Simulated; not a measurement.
# SeAg2, PBE0 with spin-orbit coupling: a self-consistent calculation at fixed positions

Program: an electronic-structure code (development build), plane waves with its own PAW datasets. The cell is a known structure type with other elements put in, then strained and with its atoms displaced. It was generated, and needn't be a real material.

## Input

Lengths are in Å, energies in eV and positions fractional. Keys for the starting density, mixing and convergence are left out.

```yaml
crystal:
  lattice:
    - [0.031839, 3.597847, 3.609591]
    - [3.707832, -0.061324, 3.702754]
    - [3.641997, 3.625176, 0.00451]
  atoms:
    - { symbol: Se, position: [0.987963, 0.007156, 0.996845] }
    - { symbol: Ag, position: [0.224782, 0.253835, 0.25306] }
    - { symbol: Ag, position: [0.759897, 0.746483, 0.738823] }
kpoints:
  mp_grid: { grid: [3, 3, 3], shift: [0, 0, 0] }
magnetization:
  noncollinear: true
  spin_orbit: true
scf:
  occupations: { method: gaussian, width: 0.2925 }
hamiltonian:
  pseudopotentials: { kind: paw_fr }
  xc: pbe0
basis:
  ecutwfc: 420
```

## Result

The hybrid ran on the mesh above. Its free energy and density were then corrected to a 4×4×4 mesh, by adding the change that a PBE run showed between the two meshes.

- Free energy: -20653.3504 eV per cell, -6884.4501 eV per atom (its zero depends on the PAW datasets)
- Valence electrons: 54
- k-points at the start of the run: 14
- Spin: spinor wavefunctions, with every site's spin moment under 0.01 μB

Electrons near each atom are the smooth valence density's integral over a sphere (radii in Å: Se 1.40, Ag 1.40). The spheres may overlap, only waves up to 11 Å⁻¹ are summed, and the values aren't ionic charges.

| Atom | Electrons |
|---|---|
| Se 1 | 14.74 |
| Ag 2 | 17.76 |
| Ag 3 | 17.76 |

Long-wave Fourier components of the smooth valence density, as the integral over the cell of the density times exp(-iG·r), in electrons:

| h k l | d, Å | Re | Im |
|---|---|---|---|
| 0 1 0 | 4.301 | 12.4 | -0.59 |
| 1 1 1 | 4.206 | 11.7 | 0.56 |
| 0 0 1 | 4.200 | 11.6 | 0.22 |
| 1 0 0 | 4.158 | 16.2 | 1.14 |
| 0 1 1 | 3.658 | -16.3 | -1.01 |
| 1 1 0 | 3.652 | -16.2 | -0.97 |
| 1 0 1 | 3.641 | -16.2 | -0.93 |
| 1 2 1 | 2.619 | 32.5 | 1.69 |
| 0 1 -1 | 2.610 | 32.4 | -1.23 |
| 1 -1 0 | 2.592 | 32.0 | 2.26 |
| 1 1 2 | 2.569 | 31.9 | 2.88 |
| 1 0 -1 | 2.551 | 31.6 | 1.03 |
| 2 1 1 | 2.548 | 31.3 | 3.85 |
| 1 2 0 | 2.235 | 7.30 | -0.18 |

This state isn't known to be the ground state.
